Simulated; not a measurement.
# Co5Dy, r2SCAN: a self-consistent calculation at fixed positions

Program: an electronic-structure code (development build), plane waves with its own PAW datasets. The cell is disordered. It was generated, and needn't be a real material.

## Input

Lengths are in Å, energies in eV and positions fractional. Keys for the starting density, mixing and convergence are left out.

```yaml
crystal:
  lattice:
    - [4.791858, 0.164741, -0.491039]
    - [0.395071, 3.932665, 0.338522]
    - [-0.16408, -0.774964, 4.907877]
  atoms:
    - { symbol: Co, position: [0.942492, 0.333407, 0.89164] }
    - { symbol: Co, position: [0.83272, 0.490398, 0.331636] }
    - { symbol: Co, position: [0.302063, 0.656533, 0.130782] }
    - { symbol: Co, position: [0.616767, 0.046585, 0.070353] }
    - { symbol: Co, position: [0.072428, 0.796067, 0.694514] }
    - { symbol: Dy, position: [0.419584, 0.230074, 0.554177] }
kpoints:
  mp_grid: { grid: [4, 5, 4], shift: [0.0, 0.0, 0.5] }
magnetization:
  spin_polarized: false
scf:
  occupations: { method: fermi_dirac }
  lower_state_search: standard
hamiltonian:
  pseudopotentials: { kind: paw }
  xc: r2scan
basis:
  ecutwfc: 500
```

## Result

- Free energy: -36265.6222 eV per cell, -6044.2704 eV per atom (its zero depends on the PAW datasets)
- Energy extrapolated to zero smearing: -36265.2990 eV per cell
- Valence electrons: 105
- k-points at the start of the run: 40
- Spin: not polarised

Electrons near each atom are the smooth valence density's integral over a sphere (radii in Å: Co 1.39, Dy 1.40). The spheres may overlap, only waves up to 11 Å⁻¹ are summed, and the values aren't ionic charges.

| Atom | Electrons |
|---|---|
| Co 1 | 16.76 |
| Co 2 | 16.67 |
| Co 3 | 16.59 |
| Co 4 | 16.64 |
| Co 5 | 16.74 |
| Dy 6 | 17.96 |

Long-wave Fourier components of the smooth valence density, as its integral over the cell times exp(-iG·r), in electrons:

| h k l | d, Å | Re | Im |
|---|---|---|---|
| 0 0 1 | 4.915 | 7.61 | -1.51 |
| 1 0 0 | 4.741 | 4.76 | -0.28 |
| 0 1 0 | 3.930 | -9.61 | -6.62 |
| 1 0 -1 | 3.660 | -7.84 | -11.3 |
| 1 1 0 | 3.213 | -0.95 | 10.2 |
| 1 0 1 | 3.209 | 10.8 | 21.9 |
| 0 1 -1 | 3.159 | -0.47 | -7.53 |
| 0 1 1 | 2.987 | 9.81 | 14.2 |
| 1 1 -1 | 2.874 | 14.3 | -7.66 |
| 1 -1 0 | 2.867 | -32.4 | -11.0 |
| 1 1 1 | 2.537 | 0.36 | -1.37 |
| 1 -1 -1 | 2.518 | -30.7 | 25.2 |
| 0 0 2 | 2.458 | 2.45 | -13.2 |
| 1 -1 1 | 2.437 | -10.9 | 42.1 |

This state isn't known to be the ground state.
